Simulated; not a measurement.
# CoF3K, PBEsol +U: a self-consistent calculation at fixed positions

Program: an electronic-structure code (development build), plane waves with its own PAW datasets. The cell is a known structure type with other elements put in, at an estimated volume. It was generated, and needn't be a real material.

## Input

Lengths are in Å, energies in eV and positions fractional. Keys for the starting density, mixing and convergence are left out.

```yaml
crystal:
  lattice:
    - [4.06804957, 0.0, 0.0]
    - [0.0, 4.06804957, 0.0]
    - [0.0, 0.0, 4.06804957]
  atoms:
    - { symbol: Co, position: [0.0, 0.0, 0.0], spin: 3.0 }
    - { symbol: F, position: [0.5, 0.0, 0.0] }
    - { symbol: F, position: [0.0, 0.5, 0.0] }
    - { symbol: F, position: [0.0, 0.0, 0.5] }
    - { symbol: K, position: [0.5, 0.5, 0.5] }
kpoints:
  mp_grid: { grid: [5, 5, 5], shift: [0.0, 0.0, 0.0] }
magnetization:
  spin_polarized: true
scf:
  occupations: { method: fermi_dirac, width: 0.0208 }
hamiltonian:
  pseudopotentials: { kind: paw }
  xc: pbesol
  hubbard:
    projectors: all-electron-ortho-atomic
    sites: [{ species: Co, l: d, u_eff: 4.11 }]
basis:
  ecutwfc: 420
```

## Result

- Free energy: -9012.0431 eV per cell, -1802.4086 eV per atom (its zero depends on the PAW datasets)
- Energy extrapolated to zero smearing: -9012.0431 eV per cell
- Valence electrons: 47
- k-points at the start of the run: 63 (the crystal's symmetry wasn't imposed)
- Spin: collinear
- Total spin moment of the cell: about 3.0 μB

Electrons near each atom are the smooth valence density's integral over a sphere (radii in Å: Co 1.39, F 0.96, K 1.40). The spheres may overlap, only waves up to 11 Å⁻¹ are summed, and the values aren't ionic charges. The spin moments are the program's own, from other spheres that don't overlap.

| Atom | Electrons | Spin moment, μB |
|---|---|---|
| Co 1 | 16.47 | 2.62 |
| F 2 | 6.72 | 0.06 |
| F 3 | 6.72 | 0.06 |
| F 4 | 6.72 | 0.06 |
| K 5 | 7.85 | 0.00 |

Eigenvalues of the Hubbard occupation matrices (spin up; spin down):

- Co 1 3d: 1.00 1.00 1.00 1.00 1.00; 0.04 0.09 0.09 1.00 1.00

Long-wave Fourier components of the smooth valence density, as its integral over the cell times exp(-iG·r), in electrons:

| h k l | d, Å | Re | Im |
|---|---|---|---|
| 0 0 1 | 4.068 | 13.8 | 0.00 |
| 0 1 0 | 4.068 | 13.8 | 0.00 |
| 1 0 0 | 4.068 | 13.8 | 0.00 |
| 0 1 1 | 2.877 | 11.6 | 0.00 |
| 0 1 -1 | 2.877 | 11.6 | 0.00 |
| 1 0 1 | 2.877 | 11.6 | 0.00 |
| 1 0 -1 | 2.877 | 11.6 | 0.00 |
| 1 1 0 | 2.877 | 11.6 | 0.00 |
| 1 -1 0 | 2.877 | 11.6 | 0.00 |
| 1 1 1 | 2.349 | -6.98 | 0.00 |
| 1 1 -1 | 2.349 | -6.98 | 0.00 |
| 1 -1 1 | 2.349 | -6.98 | 0.00 |
| 1 -1 -1 | 2.349 | -6.93 | 0.00 |
| 0 0 2 | 2.034 | 24.9 | 0.00 |

This state isn't known to be the ground state.
